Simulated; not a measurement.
# BaGd2VO5, PBE: a self-consistent calculation at fixed positions

Program: an electronic-structure code (development build), plane waves with its own PAW datasets. The cell is a known structure type with other elements put in, at an estimated volume. It was generated, and needn't be a real material.

## Input

Lengths are in Å, energies in eV and positions fractional. Keys for the starting density, mixing and convergence are left out.

```yaml
crystal:
  lattice:
    - [0.0, 5.79624182, 0.0]
    - [3.76536898, 0.0, 0.0]
    - [1.88268499, 2.89812042, -5.70872165]
  atoms:
    - { symbol: Ba, position: [0.0, 0.0, 0.0] }
    - { symbol: Gd, position: [0.7027, 0.2027, 0.5946] }
    - { symbol: Gd, position: [0.2973, 0.7973, 0.4054] }
    - { symbol: V, position: [0.5, 0.5, 0.0] }
    - { symbol: O, position: [0.106, 0.351, 0.298] }
    - { symbol: O, position: [0.596, 0.351, 0.298] }
    - { symbol: O, position: [0.894, 0.649, 0.702] }
    - { symbol: O, position: [0.404, 0.649, 0.702] }
    - { symbol: O, position: [0.5, 0.0, 0.0] }
kpoints:
  mp_grid: { grid: [4, 5, 3], shift: [0.5, 0.0, 0.0] }
magnetization:
  spin_polarized: true
scf:
  occupations: { method: cold, width: 0.0108 }
hamiltonian:
  pseudopotentials: { kind: paw }
  xc: pbe
basis:
  ecutwfc: 420
```

## Result

- Free energy: -30376.8982 eV per cell, -3375.2109 eV per atom (its zero depends on the PAW datasets)
- Energy extrapolated to zero smearing: -30376.8982 eV per cell
- Valence electrons: 89
- k-points at the start of the run: 30
- Spin: collinear
- Total spin moment of the cell: about 11.8 μB

Electrons near each atom are the smooth valence density's integral over a sphere (radii in Å: Ba 1.40, Gd 1.40, V 1.40, O 0.95). The spheres may overlap, only waves up to 11 Å⁻¹ are summed, and the values aren't ionic charges. The spin moments are the program's own, from other spheres that don't overlap.

| Atom | Electrons | Spin moment, μB |
|---|---|---|
| Ba 1 | 7.41 | 0.01 |
| Gd 2 | 15.96 | 6.71 |
| Gd 3 | 15.96 | 6.71 |
| V 4 | 12.88 | -1.47 |
| O 5 | 5.68 | -0.01 |
| O 6 | 5.68 | -0.01 |
| O 7 | 5.68 | -0.01 |
| O 8 | 5.68 | -0.01 |
| O 9 | 5.86 | -0.01 |

Long-wave Fourier components of the smooth valence density, as its integral over the cell times exp(-iG·r), in electrons:

| h k l | d, Å | Re | Im |
|---|---|---|---|
| 0 0 1 | 5.709 | -7.60 | 0.00 |
| 1 0 0 | 5.168 | -18.7 | 0.00 |
| 1 0 1 | 5.168 | -18.7 | 0.00 |
| 0 1 0 | 3.576 | -4.67 | 0.00 |
| 0 1 1 | 3.576 | -4.67 | 0.00 |
| 1 0 2 | 3.181 | 8.17 | 0.00 |
| 1 0 -1 | 3.181 | 8.17 | 0.00 |
| 1 -1 0 | 3.158 | -13.6 | 0.00 |
| 1 1 1 | 3.158 | -13.6 | 0.00 |
| 2 0 1 | 2.898 | 18.4 | 0.00 |
| 0 0 2 | 2.854 | 8.52 | 0.00 |
| 1 1 0 | 2.763 | 22.5 | 0.00 |
| 1 1 2 | 2.763 | 22.5 | 0.00 |
| 1 -1 1 | 2.763 | 22.5 | 0.00 |

This state isn't known to be the ground state.
